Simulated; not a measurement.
# N2H2Li2, a composed functional: a self-consistent calculation at fixed positions

Program: an electronic-structure code (development build), plane waves with its own PAW datasets. The cell is a known structure type with other elements put in, at an estimated volume. It was generated, and needn't be a real material.

## Input

Lengths are in Å, energies in eV and positions fractional. Keys for the starting density, mixing and convergence are left out.

```yaml
crystal:
  lattice:
    - [3.615899, 0.0, 0.0]
    - [0.0, 3.615899, 0.0]
    - [0.0, 0.0, 4.419433]
  atoms:
    - { symbol: "N", position: [0.0, 0.5, 0.1941] }
    - { symbol: "N", position: [0.5, 0.0, 0.8059] }
    - { symbol: H, position: [0.0, 0.5, 0.4072] }
    - { symbol: H, position: [0.5, 0.0, 0.5928] }
    - { symbol: Li, position: [0.0, 0.0, 0.0] }
    - { symbol: Li, position: [0.5, 0.5, 0.0] }
kpoints:
  mp_grid: { grid: [3, 3, 3], shift: [0, 0, 0] }
magnetization:
  spin_polarized: false
scf:
  occupations: { method: fermi_dirac, width: 0.1382 }
hamiltonian:
  pseudopotentials: { kind: paw }
  xc:
    exchange: pbe
    correlation: pbe
    exx: { coeff: 0.396, omega: 0.193 }
basis:
  ecutwfc: 420
```

## Result

The hybrid ran on the mesh above. Its free energy and density were then corrected to a 5×5×4 mesh, by adding the change that a PBE run showed between the two meshes.

- Free energy: -1205.6439 eV per cell, -200.9407 eV per atom (its zero depends on the PAW datasets)
- Valence electrons: 18
- k-points at the start of the run: 6
- Spin: not polarised

Electrons near each atom are the smooth valence density's integral over a sphere (radii in Å: N 1.02, H 0.66, Li 1.40). The spheres may overlap, only waves up to 11 Å⁻¹ are summed, and the values aren't ionic charges.

| Atom | Electrons |
|---|---|
| N 1 | 4.93 |
| N 2 | 4.93 |
| H 3 | 1.13 |
| H 4 | 1.13 |
| Li 5 | 3.66 |
| Li 6 | 3.66 |

Long-wave Fourier components of the smooth valence density, as its integral over the cell times exp(-iG·r), in electrons:

| h k l | d, Å | Re | Im |
|---|---|---|---|
| 0 0 1 | 4.419 | 6.42 | 0.00 |
| 0 1 1 | 2.799 | 0.00 | 6.69 |
| 0 1 -1 | 2.799 | 0.00 | -6.69 |
| 1 0 1 | 2.799 | 0.00 | -6.69 |
| 1 0 -1 | 2.799 | 0.00 | 6.69 |
| 1 1 0 | 2.557 | -3.39 | 0.00 |
| 1 -1 0 | 2.557 | -3.39 | 0.00 |
| 1 1 1 | 2.213 | 2.20 | 0.00 |
| 1 1 -1 | 2.213 | 2.20 | 0.00 |
| 1 -1 1 | 2.213 | 2.20 | 0.00 |
| 1 -1 -1 | 2.213 | 2.20 | 0.00 |
| 0 0 2 | 2.210 | 0.06 | 0.00 |
| 0 1 2 | 1.885 | 0.00 | 1.65 |
| 0 1 -2 | 1.885 | 0.00 | -1.65 |

A later search on this cell and these settings reached a state 36 meV per atom lower, so the state above isn't the ground state.
